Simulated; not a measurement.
# Zr3Co2As4, r2SCAN: a self-consistent calculation at fixed positions

Program: an electronic-structure code (development build), plane waves with its own PAW datasets. The cell is a known structure type with other elements put in, at an estimated volume. It was generated, and needn't be a real material.

## Input

Lengths are in Å, energies in eV and positions fractional. Keys for the starting density, mixing and convergence are left out.

```yaml
crystal:
  lattice:
    - [0.0, 3.99268, 0.0]
    - [7.509135, -1.99634, 0.0]
    - [2.521535, 0.0, -5.898258]
  atoms:
    - { symbol: Zr, position: [0.1437, 0.2874, 0.41856] }
    - { symbol: Zr, position: [0.8563, 0.7126, 0.58144] }
    - { symbol: Zr, position: [0.0, 0.0, 0.0] }
    - { symbol: Co, position: [0.32838, 0.65676, 0.96341] }
    - { symbol: Co, position: [0.67162, 0.34324, 0.03659] }
    - { symbol: As, position: [0.20638, 0.41276, 0.83267] }
    - { symbol: As, position: [0.79362, 0.58724, 0.16733] }
    - { symbol: As, position: [0.48895, 0.9779, 0.67972] }
    - { symbol: As, position: [0.51105, 0.0221, 0.32028] }
kpoints:
  mp_grid: { grid: [5, 3, 3], shift: [0.5, 0.5, 0.5] }
magnetization:
  spin_polarized: false
scf:
  occupations: { method: fermi_dirac, width: 0.1172 }
  lower_state_search: "off"
hamiltonian:
  pseudopotentials: { kind: paw }
  xc: r2scan
basis:
  ecutwfc: 500
```

## Result

- Free energy: -42311.2759 eV per cell, -4701.2529 eV per atom (its zero depends on the PAW datasets)
- Energy extrapolated to zero smearing: -42311.1366 eV per cell
- Valence electrons: 130
- k-points at the start of the run: 23
- Spin: not polarised

Electrons near each atom are the smooth valence density's integral over a sphere (radii in Å: Zr 1.40, Co 1.39, As 1.40). The spheres may overlap, only waves up to 11 Å⁻¹ are summed, and the values aren't ionic charges.

| Atom | Electrons |
|---|---|
| Zr 1 | 9.77 |
| Zr 2 | 9.77 |
| Zr 3 | 9.84 |
| Co 4 | 16.99 |
| Co 5 | 16.99 |
| As 6 | 14.38 |
| As 7 | 14.38 |
| As 8 | 14.46 |
| As 9 | 14.46 |

Long-wave Fourier components of the smooth valence density, as its integral over the cell times exp(-iG·r), in electrons:

| h k l | d, Å | Re | Im |
|---|---|---|---|
| 0 1 0 | 6.905 | -8.52 | 0.00 |
| 0 0 1 | 5.898 | 25.2 | 0.00 |
| 0 1 1 | 5.734 | -32.0 | 0.00 |
| 1 0 0 | 3.836 | -13.4 | 0.00 |
| 1 -1 0 | 3.836 | -13.4 | 0.00 |
| 0 1 -1 | 3.806 | -19.5 | 0.00 |
| 0 2 1 | 3.675 | -10.4 | 0.00 |
| 0 2 0 | 3.452 | 15.2 | 0.00 |
| 1 0 1 | 3.389 | 19.1 | 0.00 |
| 1 -1 -1 | 3.389 | 19.1 | 0.00 |
| 0 1 2 | 3.205 | 0.07 | 0.00 |
| 1 0 -1 | 3.066 | -19.7 | 0.00 |
| 1 -1 1 | 3.066 | -19.7 | 0.00 |
| 1 1 1 | 3.019 | 29.8 | 0.00 |

This state isn't known to be the ground state.
